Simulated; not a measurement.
# F6ZrVSr2H2Br2, PBE: a self-consistent calculation at fixed positions

Program: an electronic-structure code (development build), plane waves with its own PAW datasets. The cell is a stack of two films. It was generated, and needn't be a real material.

## Input

Lengths are in Å, energies in eV and positions fractional. Keys for the starting density, mixing and convergence are left out.

```yaml
crystal:
  lattice:
    - [4.794976, 0.001456, 0.035899]
    - [1.387022, -9.075404, -0.034775]
    - [0.048632, 0.032623, 6.510505]
  atoms:
    - { symbol: F, position: [0.397423, 0.607059, 0.036553] }
    - { symbol: F, position: [0.528691, 0.844373, 0.265274] }
    - { symbol: F, position: [0.0038, 0.343019, 0.294891] }
    - { symbol: F, position: [0.898394, 0.098776, 0.059385] }
    - { symbol: F, position: [0.40543, 0.112243, 0.074163] }
    - { symbol: F, position: [0.996936, 0.832205, 0.282622] }
    - { symbol: Zr, position: [0.721606, 0.992244, 0.166264] }
    - { symbol: V, position: [0.342661, 0.703381, 0.394788] }
    - { symbol: Sr, position: [0.752161, 0.517765, 0.632912] }
    - { symbol: Sr, position: [0.252659, 0.933209, 0.677477] }
    - { symbol: H, position: [0.256126, 0.670626, 0.559524] }
    - { symbol: H, position: [0.756036, 0.785595, 0.769669] }
    - { symbol: Br, position: [0.731936, 0.107092, 0.856053] }
    - { symbol: Br, position: [0.232103, 0.540427, 0.920529] }
kpoints:
  mp_grid: { grid: [4, 2, 3], shift: [0.5, 0.0, 0.0] }
magnetization:
  spin_polarized: false
scf:
  occupations: { method: fermi_dirac }
  lower_state_search: "off"
hamiltonian:
  pseudopotentials: { kind: paw }
  xc: pbe
basis:
  ecutwfc: 420
```

## Result

- Free energy: -24608.1070 eV per cell, -1757.7219 eV per atom (its zero depends on the PAW datasets)
- Energy extrapolated to zero smearing: -24607.9038 eV per cell
- Valence electrons: 103
- k-points at the start of the run: 12
- Spin: not polarised

Electrons near each atom are the smooth valence density's integral over a sphere (radii in Å: F 0.96, Zr 1.40, V 1.40, Sr 1.40, H 0.66, Br 1.40). The spheres may overlap, only waves up to 11 Å⁻¹ are summed, and the values aren't ionic charges.

| Atom | Electrons |
|---|---|
| F 1 | 7.25 |
| F 2 | 6.88 |
| F 3 | 6.59 |
| F 4 | 7.45 |
| F 5 | 6.84 |
| F 6 | 6.78 |
| Zr 7 | 12.69 |
| V 8 | 12.95 |
| Sr 9 | 8.04 |
| Sr 10 | 8.08 |
| H 11 | 1.09 |
| H 12 | 0.58 |
| Br 13 | 7.97 |
| Br 14 | 9.26 |

Long-wave Fourier components of the smooth valence density, as its integral over the cell times exp(-iG·r), in electrons:

| h k l | d, Å | Re | Im |
|---|---|---|---|
| 0 1 0 | 9.075 | 13.9 | 17.9 |
| 0 0 1 | 6.510 | 9.09 | -20.4 |
| 0 1 -1 | 5.315 | 4.88 | -4.66 |
| 0 1 1 | 5.265 | 19.1 | -25.4 |
| 1 0 0 | 4.740 | -5.98 | -2.70 |
| 0 2 0 | 4.538 | 10.4 | -9.41 |
| 1 1 0 | 4.488 | 13.5 | -1.86 |
| 1 -1 0 | 3.963 | -14.4 | 22.4 |
| 1 0 1 | 3.862 | -2.68 | 5.30 |
| 1 0 -1 | 3.802 | -3.64 | 5.69 |
| 0 2 -1 | 3.740 | 5.28 | -32.5 |
| 1 1 1 | 3.713 | 3.32 | 20.9 |
| 0 2 1 | 3.705 | 22.3 | -4.98 |
| 1 1 -1 | 3.677 | -6.10 | 15.5 |

This state isn't known to be the ground state.
